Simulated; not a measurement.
# Ni2, LDA: a self-consistent calculation at fixed positions

Program: an electronic-structure code (development build), plane waves with its own PAW datasets. The system is an isolated atom, molecule or cluster in a periodic box.

## Input

Lengths are in Å, energies in eV and positions fractional. Keys for the starting density, mixing and convergence are left out.

```yaml
crystal:
  lattice:
    - [10.216687, 0.0, 0.0]
    - [0.0, 11.478199, 0.0]
    - [0.0, 0.0, 10.667754]
  atoms:
    - { symbol: Ni, position: [0.255417, 0.095018, 0.188483] }
    - { symbol: Ni, position: [0.343253, 0.150389, 0.010785] }
kpoints:
  mp_grid: { grid: [1, 1, 1], shift: [0.0, 0.0, 0.0] }
magnetization:
  spin_polarized: false
scf:
  occupations: { method: methfessel_paxton, width: 0.0226 }
  lower_state_search: "off"
hamiltonian:
  pseudopotentials: { kind: paw }
  xc: lda
basis:
  ecutwfc: 420
```

## Result

- Free energy: -11537.4307 eV per cell, -5768.7154 eV per atom (its zero depends on the PAW datasets)
- Energy extrapolated to zero smearing: -11537.4260 eV per cell
- Valence electrons: 36
- k-points at the start of the run: 1
- Spin: not polarised

Electrons near each atom are the smooth valence density's integral over a sphere (radii in Å: Ni 1.38). The spheres may overlap, only waves up to 11 Å⁻¹ are summed, and the values aren't ionic charges.

| Atom | Electrons |
|---|---|
| Ni 1 | 17.09 |
| Ni 2 | 17.09 |

Long-wave Fourier components of the smooth valence density, as its integral over the cell times exp(-iG·r), in electrons:

| h k l | d, Å | Re | Im |
|---|---|---|---|
| 0 1 0 | 11.478 | 24.8 | -24.1 |
| 0 0 1 | 10.668 | 24.2 | -17.5 |
| 1 0 0 | 10.217 | -10.3 | -32.0 |
| 0 1 1 | 7.814 | 5.49 | -31.3 |
| 0 1 -1 | 7.814 | 25.4 | -3.71 |
| 1 1 0 | 7.631 | -27.2 | -14.5 |
| 1 -1 0 | 7.631 | 15.1 | -30.4 |
| 1 0 1 | 7.379 | -26.3 | -19.4 |
| 1 0 -1 | 7.379 | 7.20 | -22.0 |
| 1 1 1 | 6.207 | -32.8 | 4.49 |
| 1 1 -1 | 6.207 | -7.97 | -16.3 |
| 1 -1 1 | 6.207 | -4.92 | -29.5 |
| 1 -1 -1 | 6.207 | 23.4 | -12.3 |
| 0 2 0 | 5.739 | 0.89 | -30.9 |

This state isn't known to be the ground state.
